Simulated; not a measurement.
# Ag2N2Ti, PBE0: a self-consistent calculation at fixed positions

Program: an electronic-structure code (development build), plane waves with its own PAW datasets. The cell is a known structure type with other elements put in, at an estimated volume. It was generated, and needn't be a real material.

## Input

Lengths are in Å, energies in eV and positions fractional. Keys for the starting density, mixing and convergence are left out.

```yaml
crystal:
  lattice:
    - [3.026208, 0.0, 0.0]
    - [-1.513104, 2.620776, 0.0]
    - [-1.513104, 0.873592, 8.337329]
  atoms:
    - { symbol: Ag, position: [0.2137, 0.7863, 0.6411] }
    - { symbol: Ag, position: [0.7863, 0.2137, 0.3589] }
    - { symbol: "N", position: [0.3762, 0.6238, 0.1286] }
    - { symbol: "N", position: [0.6238, 0.3762, 0.8714] }
    - { symbol: Ti, position: [0.0, 0.0, 0.0], spin: 1.0 }
kpoints:
  mp_grid: { grid: [4, 4, 1], shift: [0, 0, 0] }
magnetization:
  spin_polarized: true
scf:
  occupations: { method: methfessel_paxton, width: 0.1016 }
hamiltonian:
  pseudopotentials: { kind: paw }
  xc: pbe0
basis:
  ecutwfc: 420
```

## Result

The hybrid ran on the mesh above. Its free energy and density were then corrected to a 7×7×2 mesh, by adding the change that a PBE run showed between the two meshes.

- Free energy: -18454.1628 eV per cell, -3690.8326 eV per atom (its zero depends on the PAW datasets)
- Valence electrons: 60
- Spin: collinear
- Total spin moment of the cell: about 0.0 μB

Electrons near each atom are the smooth valence density's integral over a sphere (radii in Å: Ag 1.40, N 1.02, Ti 1.40). The spheres may overlap, only waves up to 11 Å⁻¹ are summed, and the values aren't ionic charges. The spin moments are the program's own, from other spheres that don't overlap.

| Atom | Electrons | Spin moment, μB |
|---|---|---|
| Ag 1 | 17.96 | -0.01 |
| Ag 2 | 17.96 | -0.01 |
| N 3 | 4.85 | -0.06 |
| N 4 | 4.85 | -0.06 |
| Ti 5 | 11.68 | 0.02 |

Long-wave Fourier components of the smooth valence density, as its integral over the cell times exp(-iG·r), in electrons:

| h k l | d, Å | Re | Im |
|---|---|---|---|
| 0 0 1 | 8.337 | -4.95 | 0.00 |
| 0 0 2 | 4.169 | 2.51 | 0.00 |
| 0 0 3 | 2.779 | 22.9 | 0.00 |
| 0 1 0 | 2.607 | 7.19 | 0.00 |
| 1 0 0 | 2.607 | 7.20 | 0.00 |
| 1 -1 -1 | 2.607 | 7.18 | 0.00 |
| 0 1 1 | 2.565 | -13.7 | 0.00 |
| 1 0 -1 | 2.565 | -13.7 | 0.00 |
| 1 -1 0 | 2.565 | -13.7 | 0.00 |
| 0 1 -1 | 2.417 | 13.3 | 0.00 |
| 1 0 1 | 2.417 | 13.3 | 0.00 |
| 1 -1 -2 | 2.417 | 13.3 | 0.00 |
| 0 1 2 | 2.321 | 27.8 | 0.00 |
| 1 0 -2 | 2.321 | 27.8 | 0.00 |

This state isn't known to be the ground state. A hybrid can settle in a wrong state on a partly filled d or f shell, so these values are doubtful.
